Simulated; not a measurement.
# Mn2V2As2, ωPBEh: a self-consistent calculation at fixed positions

Program: an electronic-structure code (development build), plane waves with its own PAW datasets. The cell matches entry 1008988 of the Crystallography Open Database, at 1.012 times its volume per atom.

## Input

Lengths are in Å, energies in eV and positions fractional. Keys for the starting density, mixing and convergence are left out.

```yaml
crystal:
  lattice:
    - [3.737123, 0.0, 0.0]
    - [0.0, 3.737123, 0.0]
    - [0.0, 0.0, 6.509341]
  atoms:
    - { symbol: Mn, position: [0.0, 0.5, 0.351] }
    - { symbol: Mn, position: [0.5, 0.0, 0.649] }
    - { symbol: V, position: [0.0, 0.0, 0.0] }
    - { symbol: V, position: [0.5, 0.5, 0.0] }
    - { symbol: As, position: [0.0, 0.5, 0.727] }
    - { symbol: As, position: [0.5, 0.0, 0.273] }
kpoints:
  mp_grid: { grid: [3, 3, 2], shift: [0, 0, 0] }
magnetization:
  spin_polarized: false
scf:
  occupations: { method: fermi_dirac }
hamiltonian:
  pseudopotentials: { kind: paw }
  xc: wpbeh
basis:
  ecutwfc: 420
```

## Result

The hybrid ran on the mesh above. Its free energy and density were then corrected to a 5×5×3 mesh, by adding the change that a PBE run showed between the two meshes.

- Free energy: -23332.0726 eV per cell, -3888.6788 eV per atom (its zero depends on the PAW datasets)
- Valence electrons: 86
- k-points at the start of the run: 6
- Spin: not polarised

Electrons near each atom are the smooth valence density's integral over a sphere (radii in Å: Mn 1.40, V 1.40, As 1.40). The spheres may overlap, only waves up to 11 Å⁻¹ are summed, and the values aren't ionic charges.

| Atom | Electrons |
|---|---|
| Mn 1 | 14.36 |
| Mn 2 | 14.36 |
| V 3 | 12.34 |
| V 4 | 12.34 |
| As 5 | 14.40 |
| As 6 | 14.40 |

Long-wave Fourier components of the smooth valence density, as its integral over the cell times exp(-iG·r), in electrons:

| h k l | d, Å | Re | Im |
|---|---|---|---|
| 0 0 1 | 6.509 | 3.11 | 0.00 |
| 0 0 2 | 3.255 | -9.11 | 0.00 |
| 0 1 1 | 3.241 | 0.00 | -3.26 |
| 0 1 -1 | 3.241 | 0.00 | 3.26 |
| 1 0 1 | 3.241 | 0.00 | 3.26 |
| 1 0 -1 | 3.241 | 0.00 | -3.26 |
| 1 1 0 | 2.643 | -22.5 | 0.00 |
| 1 -1 0 | 2.643 | -22.5 | 0.00 |
| 0 1 2 | 2.454 | 0.00 | -12.2 |
| 0 1 -2 | 2.454 | 0.00 | 12.2 |
| 1 0 2 | 2.454 | 0.00 | 12.2 |
| 1 0 -2 | 2.454 | 0.00 | -12.2 |
| 1 1 1 | 2.449 | 27.0 | 0.00 |
| 1 1 -1 | 2.449 | 27.0 | 0.00 |

This state isn't known to be the ground state.
